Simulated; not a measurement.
# NH3, CAM-B3LYP: a self-consistent calculation at fixed positions

Program: an electronic-structure code (development build), plane waves with its own PAW datasets. The system is an isolated atom, molecule or cluster in a periodic box.

## Input

Lengths are in Å, energies in eV and positions fractional. Keys for the starting density, mixing and convergence are left out.

```yaml
crystal:
  lattice:
    - [10.665219, 0.0, 0.0]
    - [0.0, 10.969402, 0.0]
    - [0.0, 0.0, 10.50039]
  atoms:
    - { symbol: "N", position: [0.453860878, 0.478957449, 0.45694941] }
    - { symbol: H, position: [0.44126807, 0.570968359, 0.482123134] }
    - { symbol: H, position: [0.55873193, 0.483792653, 0.448194856] }
    - { symbol: H, position: [0.449796333, 0.429031641, 0.551805144] }
kpoints:
  mp_grid: { grid: [1, 1, 1], shift: [0, 0, 0] }
magnetization:
  spin_polarized: false
scf:
  occupations: { method: fermi_dirac }
hamiltonian:
  pseudopotentials: { kind: paw }
  xc: cam_b3lyp
basis:
  ecutwfc: 420
```

## Result

- Free energy: -433.3601 eV per cell, -108.3400 eV per atom (its zero depends on the PAW datasets)
- Valence electrons: 8
- k-points at the start of the run: 1
- Spin: not polarised

Electrons near each atom are the smooth valence density's integral over a sphere (radii in Å: N 1.02, H 0.66). The spheres may overlap, only waves up to 11 Å⁻¹ are summed, and the values aren't ionic charges.

| Atom | Electrons |
|---|---|
| N 1 | 5.17 |
| H 2 | 0.91 |
| H 3 | 0.80 |
| H 4 | 0.78 |

Long-wave Fourier components of the smooth valence density, as its integral over the cell times exp(-iG·r), in electrons:

| h k l | d, Å | Re | Im |
|---|---|---|---|
| 0 1 0 | 10.969 | -7.52 | -0.81 |
| 1 0 0 | 10.665 | -7.33 | -1.79 |
| 0 0 1 | 10.500 | -7.39 | -1.54 |
| 1 1 0 | 7.647 | 6.73 | 2.41 |
| 1 -1 0 | 7.647 | 7.07 | 0.92 |
| 0 1 1 | 7.585 | 6.85 | 2.21 |
| 0 1 -1 | 7.585 | 7.05 | -0.76 |
| 1 0 1 | 7.482 | 6.48 | 3.06 |
| 1 0 -1 | 7.482 | 7.08 | 0.24 |
| 1 1 1 | 6.181 | -5.85 | -3.55 |
| 1 1 -1 | 6.181 | -6.61 | -0.87 |
| 1 -1 1 | 6.181 | -6.33 | -2.24 |
| 1 -1 -1 | 6.181 | -6.73 | 0.50 |
| 0 2 0 | 5.485 | 6.27 | 1.43 |

This state isn't known to be the ground state.
